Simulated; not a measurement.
# Cu2Eu3P2Au4, r2SCAN: a self-consistent calculation at fixed positions

Program: an electronic-structure code (development build), plane waves with its own PAW datasets. The cell is a known structure type with other elements put in, then strained and with its atoms displaced. It was generated, and needn't be a real material.

## Input

Lengths are in Å, energies in eV and positions fractional. Keys for the starting density, mixing and convergence are left out.

```yaml
crystal:
  lattice:
    - [4.212835, 0.017721, 0.018028]
    - [-2.091071, 3.534611, -0.042677]
    - [0.066074, -0.142462, 15.024171]
  atoms:
    - { symbol: Cu, position: [0.341151, 0.645812, 0.134011] }
    - { symbol: Cu, position: [0.666705, 0.345216, 0.863488] }
    - { symbol: Eu, position: [0.013047, 0.006927, 0.998563] }
    - { symbol: P, position: [0.347067, 0.676457, 0.561665] }
    - { symbol: P, position: [0.667508, 0.306797, 0.444277] }
    - { symbol: Eu, position: [0.960313, 0.988602, 0.275312] }
    - { symbol: Eu, position: [0.044287, 0.024634, 0.726727] }
    - { symbol: Au, position: [0.333549, 0.657825, 0.865144] }
    - { symbol: Au, position: [0.670306, 0.347247, 0.134408] }
    - { symbol: Au, position: [0.292232, 0.635726, 0.393825] }
    - { symbol: Au, position: [0.617924, 0.313629, 0.600455] }
kpoints:
  mp_grid: { grid: [5, 5, 2], shift: [0.5, 0.5, 0.0] }
magnetization:
  spin_polarized: false
scf:
  occupations: { method: fermi_dirac }
  lower_state_search: standard
hamiltonian:
  pseudopotentials: { kind: paw }
  xc: r2scan
basis:
  ecutwfc: 500
```

## Result

- Free energy: -93756.5540 eV per cell, -8523.3231 eV per atom (its zero depends on the PAW datasets)
- Energy extrapolated to zero smearing: -93756.3337 eV per cell
- Valence electrons: 175
- k-points at the start of the run: 26
- Spin: not polarised

Electrons near each atom are the smooth valence density's integral over a sphere (radii in Å: Cu 1.40, Eu 1.40, P 1.39, Au 1.40). The spheres may overlap, only waves up to 11 Å⁻¹ are summed, and the values aren't ionic charges.

| Atom | Electrons |
|---|---|
| Cu 1 | 18.97 |
| Cu 2 | 18.95 |
| Eu 3 | 14.74 |
| P 4 | 4.73 |
| P 5 | 4.69 |
| Eu 6 | 14.72 |
| Eu 7 | 14.73 |
| Au 8 | 18.15 |
| Au 9 | 18.16 |
| Au 10 | 18.14 |
| Au 11 | 18.26 |

Long-wave Fourier components of the smooth valence density, as its integral over the cell times exp(-iG·r), in electrons:

| h k l | d, Å | Re | Im |
|---|---|---|---|
| 0 0 1 | 15.022 | 22.3 | 0.04 |
| 0 0 2 | 7.511 | -6.99 | 0.67 |
| 0 0 3 | 5.007 | -20.8 | 0.14 |
| 0 0 4 | 3.755 | -50.8 | -2.92 |
| 1 0 0 | 3.635 | -13.2 | -4.52 |
| 1 -1 0 | 3.607 | -5.77 | -0.44 |
| 0 1 0 | 3.543 | -16.4 | -4.00 |
| 1 0 -1 | 3.535 | 10.1 | 5.63 |
| 1 0 1 | 3.531 | -7.54 | -1.47 |
| 1 -1 1 | 3.521 | 23.5 | 2.16 |
| 1 -1 -1 | 3.494 | -16.3 | 0.24 |
| 0 1 -1 | 3.463 | -18.4 | -1.25 |
| 0 1 1 | 3.434 | 15.0 | 4.61 |
| 1 0 -2 | 3.275 | -22.5 | -7.75 |

This state isn't known to be the ground state.
